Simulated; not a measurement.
# CuO2Ca2Rb2, r2SCAN +U: a self-consistent calculation at fixed positions

Program: an electronic-structure code (development build), plane waves with its own PAW datasets. The cell is a known structure type with other elements put in, at an estimated volume. It was generated, and needn't be a real material.

## Input

Lengths are in Å, energies in eV and positions fractional. Keys for the starting density, mixing and convergence are left out.

```yaml
crystal:
  lattice:
    - [0.0, 4.11638459, 0.0]
    - [4.11638459, 0.0, 0.0]
    - [2.05819179, 2.05819179, -9.16971088]
  atoms:
    - { symbol: Cu, position: [0.0, 0.0, 0.0], spin: 0.7 }
    - { symbol: O, position: [0.5, 0.0, 0.0], spin: 0.0 }
    - { symbol: O, position: [0.0, 0.5, 0.0], spin: 0.0 }
    - { symbol: Ca, position: [0.4097, 0.4097, 0.1806], spin: 0.0 }
    - { symbol: Ca, position: [0.5903, 0.5903, 0.8194], spin: 0.0 }
    - { symbol: Rb, position: [0.1707, 0.1707, 0.6586], spin: 0.0 }
    - { symbol: Rb, position: [0.8293, 0.8293, 0.3414], spin: 0.0 }
  symmetry: { detect: false, time_reversal: true }
kpoints:
  mp_grid: { grid: [5, 5, 2], shift: [0.5, 0.5, 0.0] }
magnetization:
  spin_polarized: true
scf:
  occupations: { method: fermi_dirac, width: 0.0855 }
hamiltonian:
  pseudopotentials: { kind: paw }
  xc: r2scan
  hubbard:
    projectors: all-electron-ortho-atomic
    sites: [{ species: Cu, l: d, u_eff: 6.14 }]
basis:
  ecutwfc: 500
```

## Result

- Free energy: -17965.4895 eV per cell, -2566.4985 eV per atom (its zero depends on the PAW datasets)
- Energy extrapolated to zero smearing: -17965.4684 eV per cell
- Valence electrons: 69
- k-points at the start of the run: 26
- Spin: collinear
- Total spin moment of the cell: about 0.8 μB

Electrons near each atom are the smooth valence density's integral over a sphere (radii in Å: Cu 1.40, O 0.95, Ca 1.40, Rb 1.40). The spheres may overlap, only waves up to 11 Å⁻¹ are summed, and the values aren't ionic charges. The spin moments are the program's own, from other spheres that don't overlap.

| Atom | Electrons | Spin moment, μB |
|---|---|---|
| Cu 1 | 18.84 | -0.01 |
| O 2 | 5.60 | 0.01 |
| O 3 | 5.60 | -0.01 |
| Ca 4 | 8.39 | 0.04 |
| Ca 5 | 8.39 | 0.04 |
| Rb 6 | 7.57 | 0.05 |
| Rb 7 | 7.57 | 0.05 |

Eigenvalues of the Hubbard occupation matrices (spin up; spin down):

- Cu 1 3d: 0.96 0.96 0.99 0.99 1.00; 0.96 0.96 0.99 0.99 1.00

Long-wave Fourier components of the smooth valence density, as its integral over the cell times exp(-iG·r), in electrons:

| h k l | d, Å | Re | Im |
|---|---|---|---|
| 0 0 1 | 9.170 | 29.1 | 0.00 |
| 0 0 2 | 4.585 | 13.5 | 0.00 |
| 0 1 0 | 4.016 | 9.91 | 0.00 |
| 1 0 0 | 4.016 | 9.97 | 0.00 |
| 0 1 1 | 4.016 | 9.91 | 0.00 |
| 1 0 1 | 4.016 | 9.97 | 0.00 |
| 0 1 -1 | 3.414 | 7.62 | 0.00 |
| 1 0 -1 | 3.414 | 7.55 | 0.00 |
| 0 1 2 | 3.414 | 7.62 | 0.00 |
| 1 0 2 | 3.414 | 7.55 | 0.00 |
| 0 0 3 | 3.057 | 21.6 | 0.00 |
| 1 -1 0 | 2.911 | 24.4 | 0.00 |
| 1 1 1 | 2.911 | 24.4 | 0.00 |
| 1 1 0 | 2.774 | 5.92 | 0.00 |

This state isn't known to be the ground state.
